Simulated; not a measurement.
# RbF5OICs2, HSE06: a self-consistent calculation at fixed positions

Program: an electronic-structure code (development build), plane waves with its own PAW datasets. The cell is a crystal's, with a point defect. It was generated, and needn't be a real material.

## Input

Lengths are in Å, energies in eV and positions fractional. Keys for the starting density, mixing and convergence are left out.

```yaml
crystal:
  lattice:
    - [-0.082465, 4.906797, 4.958502]
    - [4.945325, -0.106657, 4.982694]
    - [4.971929, 4.957593, -0.133261]
  atoms:
    - { symbol: Rb, position: [0.499538, 0.504209, 0.506129] }
    - { symbol: F, position: [0.752725, 0.243794, 0.221351] }
    - { symbol: O, position: [0.214981, 0.781371, 0.238915] }
    - { symbol: F, position: [0.227433, 0.770127, 0.773716] }
    - { symbol: F, position: [0.765514, 0.236846, 0.772523] }
    - { symbol: F, position: [0.252684, 0.21493, 0.768067] }
    - { symbol: F, position: [0.780339, 0.751682, 0.216741] }
    - { symbol: I, position: [0.008644, 0.994394, 0.009378] }
    - { symbol: Cs, position: [0.260063, 0.259112, 0.231709] }
    - { symbol: Cs, position: [0.751677, 0.729596, 0.765372] }
kpoints:
  mp_grid: { grid: [2, 2, 2], shift: [0, 0, 0] }
magnetization:
  spin_polarized: false
scf:
  occupations: { method: fermi_dirac, width: 0.0143 }
hamiltonian:
  pseudopotentials: { kind: paw }
  xc: hse06
basis:
  ecutwfc: 420
```

## Result

The hybrid ran on the mesh above. Its free energy and density were then corrected to a 3×3×3 mesh, by adding the change that a PBE run showed between the two meshes.

- Free energy: -26746.8622 eV per cell, -2674.6862 eV per atom (its zero depends on the PAW datasets)
- Valence electrons: 85
- k-points at the start of the run: 8
- Spin: not polarised

Electrons near each atom are the smooth valence density's integral over a sphere (radii in Å: Rb 1.40, F 0.96, O 0.95, I 1.40, Cs 1.40). The spheres may overlap, only waves up to 11 Å⁻¹ are summed, and the values aren't ionic charges.

| Atom | Electrons |
|---|---|
| Rb 1 | 7.50 |
| F 2 | 6.65 |
| O 3 | 5.44 |
| F 4 | 6.65 |
| F 5 | 6.68 |
| F 6 | 6.67 |
| F 7 | 6.67 |
| I 8 | 14.56 |
| Cs 9 | 6.67 |
| Cs 10 | 6.67 |

Long-wave Fourier components of the smooth valence density, as its integral over the cell times exp(-iG·r), in electrons:

| h k l | d, Å | Re | Im |
|---|---|---|---|
| 0 0 1 | 5.862 | 14.1 | 0.52 |
| 0 1 0 | 5.821 | 10.2 | -0.35 |
| 1 0 0 | 5.784 | 10.8 | 0.32 |
| 1 1 1 | 5.658 | 11.5 | 0.40 |
| 1 1 0 | 5.034 | 20.7 | -0.13 |
| 0 1 1 | 4.999 | 20.8 | 0.01 |
| 1 0 1 | 4.983 | 22.5 | -1.19 |
| 0 1 -1 | 3.599 | 13.8 | -0.06 |
| 1 0 -1 | 3.587 | 12.1 | 2.15 |
| 1 -1 0 | 3.550 | 13.7 | -6.12 |
| 1 2 1 | 3.509 | 11.4 | -3.25 |
| 1 1 2 | 3.509 | 13.8 | -0.35 |
| 2 1 1 | 3.487 | 13.1 | -0.21 |
| 1 1 -1 | 3.073 | 2.98 | -0.54 |

This state isn't known to be the ground state.
